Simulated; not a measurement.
# PtO, r2SCAN: a self-consistent calculation at fixed positions

Program: an electronic-structure code (development build), plane waves with its own PAW datasets. The cell is a known structure type with other elements put in, then strained and with its atoms displaced. It was generated, and needn't be a real material.

## Input

Lengths are in Å, energies in eV and positions fractional. Keys for the starting density, mixing and convergence are left out.

```yaml
crystal:
  lattice:
    - [-0.079433, 2.418995, 2.376649]
    - [2.327905, -0.068162, 2.365378]
    - [2.253974, 2.333794, 0.005768]
  atoms:
    - { symbol: Pt, position: [0.989232, 0.995036, 0.99608] }
    - { symbol: O, position: [0.257995, 0.245298, 0.262417] }
kpoints:
  mp_grid: { grid: [6, 6, 7], shift: [0.5, 0.5, 0.0] }
magnetization:
  spin_polarized: false
scf:
  occupations: { method: fermi_dirac }
  lower_state_search: "off"
hamiltonian:
  pseudopotentials: { kind: paw }
  xc: r2scan
basis:
  ecutwfc: 500
```

## Result

- Free energy: -13101.3494 eV per cell, -6550.6747 eV per atom (its zero depends on the PAW datasets)
- Energy extrapolated to zero smearing: -13101.3092 eV per cell
- Valence electrons: 24
- k-points at the start of the run: 126
- Spin: not polarised

Electrons near each atom are the smooth valence density's integral over a sphere (radii in Å: Pt 1.40, O 0.95). The spheres may overlap, only waves up to 11 Å⁻¹ are summed, and the values aren't ionic charges.

| Atom | Electrons |
|---|---|
| Pt 1 | 17.12 |
| O 2 | 5.71 |

Long-wave Fourier components of the smooth valence density, as the integral over the cell of the density times exp(-iG·r), in electrons:

| h k l | d, Å | Re | Im |
|---|---|---|---|
| 1 0 0 | 2.802 | 9.90 | -3.45 |
| 0 1 0 | 2.785 | 10.2 | -3.81 |
| 1 1 1 | 2.680 | 9.96 | 5.17 |
| 0 0 1 | 2.671 | 9.38 | -3.73 |
| 1 0 1 | 2.407 | 4.85 | 1.28 |
| 1 1 0 | 2.368 | 4.70 | 0.90 |
| 0 1 1 | 2.327 | 4.58 | 0.64 |
| 1 -1 0 | 1.730 | 7.18 | -0.01 |
| 2 1 1 | 1.694 | 6.78 | 0.53 |
| 0 1 -1 | 1.682 | 6.83 | 0.27 |
| 1 0 -1 | 1.661 | 6.68 | 0.25 |
| 1 2 1 | 1.658 | 6.47 | 0.51 |
| 1 1 2 | 1.621 | 6.22 | 0.25 |
| 2 0 1 | 1.475 | 3.46 | 2.20 |

This state isn't known to be the ground state.
